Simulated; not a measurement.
# Bi2Se2Te, a composed functional: a self-consistent calculation at fixed positions

Program: an electronic-structure code (development build), plane waves with its own PAW datasets. The cell is disordered. It was generated, and needn't be a real material.

## Input

Lengths are in Å, energies in eV and positions fractional. Keys for the starting density, mixing and convergence are left out.

```yaml
crystal:
  lattice:
    - [6.463768, -0.048301, -1.048724]
    - [-0.497273, 5.465614, 1.118612]
    - [0.429852, -0.304784, 4.50032]
  atoms:
    - { symbol: Bi, position: [0.877996, 0.170243, 0.30172] }
    - { symbol: Bi, position: [0.382587, 0.183801, 0.431893] }
    - { symbol: Se, position: [0.734316, 0.617768, 0.545311] }
    - { symbol: Se, position: [0.529017, 0.832555, 0.99076] }
    - { symbol: Te, position: [0.063712, 0.725321, 0.04551] }
kpoints:
  mp_grid: { grid: [3, 3, 4], shift: [0.0, 0.0, 0.5] }
magnetization:
  spin_polarized: false
scf:
  occupations: { method: fermi_dirac }
  lower_state_search: "off"
hamiltonian:
  pseudopotentials: { kind: paw }
  xc: { exchange: { pbe: 0.53, rpbe: 0.47 }, correlation: vwn5 }
basis:
  ecutwfc: 420
```

## Result

- Free energy: -43070.2093 eV per cell, -8614.0419 eV per atom (its zero depends on the PAW datasets)
- Energy extrapolated to zero smearing: -43070.1544 eV per cell
- Valence electrons: 78
- k-points at the start of the run: 18
- Spin: not polarised

Electrons near each atom are the smooth valence density's integral over a sphere (radii in Å: Bi 1.40, Se 1.40, Te 1.40). The spheres may overlap, only waves up to 11 Å⁻¹ are summed, and the values aren't ionic charges.

| Atom | Electrons |
|---|---|
| Bi 1 | 12.70 |
| Bi 2 | 12.69 |
| Se 3 | 14.82 |
| Se 4 | 14.78 |
| Te 5 | 13.98 |

Long-wave Fourier components of the smooth valence density, as its integral over the cell times exp(-iG·r), in electrons:

| h k l | d, Å | Re | Im |
|---|---|---|---|
| 1 0 0 | 6.487 | -3.10 | 11.9 |
| 0 1 0 | 5.518 | 5.16 | 13.4 |
| 0 0 1 | 4.490 | -1.11 | -13.7 |
| 1 -1 0 | 4.476 | -0.45 | -6.58 |
| 1 1 0 | 3.974 | -12.5 | -7.54 |
| 1 0 -1 | 3.782 | 4.34 | -2.37 |
| 0 1 1 | 3.702 | -3.28 | 16.1 |
| 1 0 1 | 3.609 | 1.77 | -17.1 |
| 1 -1 -1 | 3.398 | -23.0 | 10.3 |
| 0 1 -1 | 3.299 | 18.3 | 28.7 |
| 2 0 0 | 3.244 | 7.66 | 3.37 |
| 1 1 1 | 3.059 | 10.4 | -0.31 |
| 1 -1 1 | 2.983 | -14.4 | 18.3 |
| 2 -1 0 | 2.955 | -12.8 | 0.42 |

This state isn't known to be the ground state.
